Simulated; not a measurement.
# Au2LuCs, PBE: a self-consistent calculation at fixed positions

Program: an electronic-structure code (development build), plane waves with its own PAW datasets. The cell is a known structure type with other elements put in, at an estimated volume. It was generated, and needn't be a real material.

## Input

Lengths are in Å, energies in eV and positions fractional. Keys for the starting density, mixing and convergence are left out.

```yaml
crystal:
  lattice:
    - [3.939293, 0.0, 0.0]
    - [-1.969646, 3.411532, 0.0]
    - [0.0, -2.274352, 7.508954]
  atoms:
    - { symbol: Au, position: [0.23179, 0.46358, 0.69537] }
    - { symbol: Au, position: [0.76821, 0.53642, 0.30463] }
    - { symbol: Lu, position: [0.5, 0.0, 0.5] }
    - { symbol: Cs, position: [0.0, 0.0, 0.0] }
kpoints:
  mp_grid: { grid: [5, 6, 3], shift: [0.5, 0.5, 0.5] }
magnetization:
  spin_polarized: false
scf:
  occupations: { method: fermi_dirac, width: 0.0103 }
  lower_state_search: "off"
hamiltonian:
  pseudopotentials: { kind: paw }
  xc: pbe
basis:
  ecutwfc: 420
```

## Result

- Free energy: -46702.2370 eV per cell, -11675.5592 eV per atom (its zero depends on the PAW datasets)
- Energy extrapolated to zero smearing: -46702.2365 eV per cell
- Valence electrons: 72
- k-points at the start of the run: 45
- Spin: not polarised

Electrons near each atom are the smooth valence density's integral over a sphere (radii in Å: Au 1.40, Lu 1.40, Cs 1.40). The spheres may overlap, only waves up to 11 Å⁻¹ are summed, and the values aren't ionic charges.

| Atom | Electrons |
|---|---|
| Au 1 | 18.02 |
| Au 2 | 18.02 |
| Lu 3 | 23.14 |
| Cs 4 | 6.76 |

Long-wave Fourier components of the smooth valence density, as its integral over the cell times exp(-iG·r), in electrons:

| h k l | d, Å | Re | Im |
|---|---|---|---|
| 0 0 1 | 7.509 | -27.7 | 0.00 |
| 0 0 2 | 3.755 | 2.05 | 0.00 |
| 1 0 0 | 3.373 | -11.6 | 0.00 |
| 0 1 -1 | 3.373 | -11.6 | 0.00 |
| 1 -1 0 | 3.373 | -11.6 | 0.00 |
| 1 0 -1 | 3.265 | -2.99 | 0.00 |
| 0 1 0 | 3.265 | -2.98 | 0.00 |
| 1 -1 1 | 3.265 | -2.98 | 0.00 |
| 1 0 1 | 2.918 | 40.1 | 0.00 |
| 0 1 -2 | 2.918 | 40.1 | 0.00 |
| 1 -1 -1 | 2.918 | 40.1 | 0.00 |
| 1 0 -2 | 2.720 | -2.25 | 0.00 |
| 1 -1 2 | 2.720 | -2.26 | 0.00 |
| 0 1 1 | 2.720 | -2.26 | 0.00 |

This state isn't known to be the ground state.
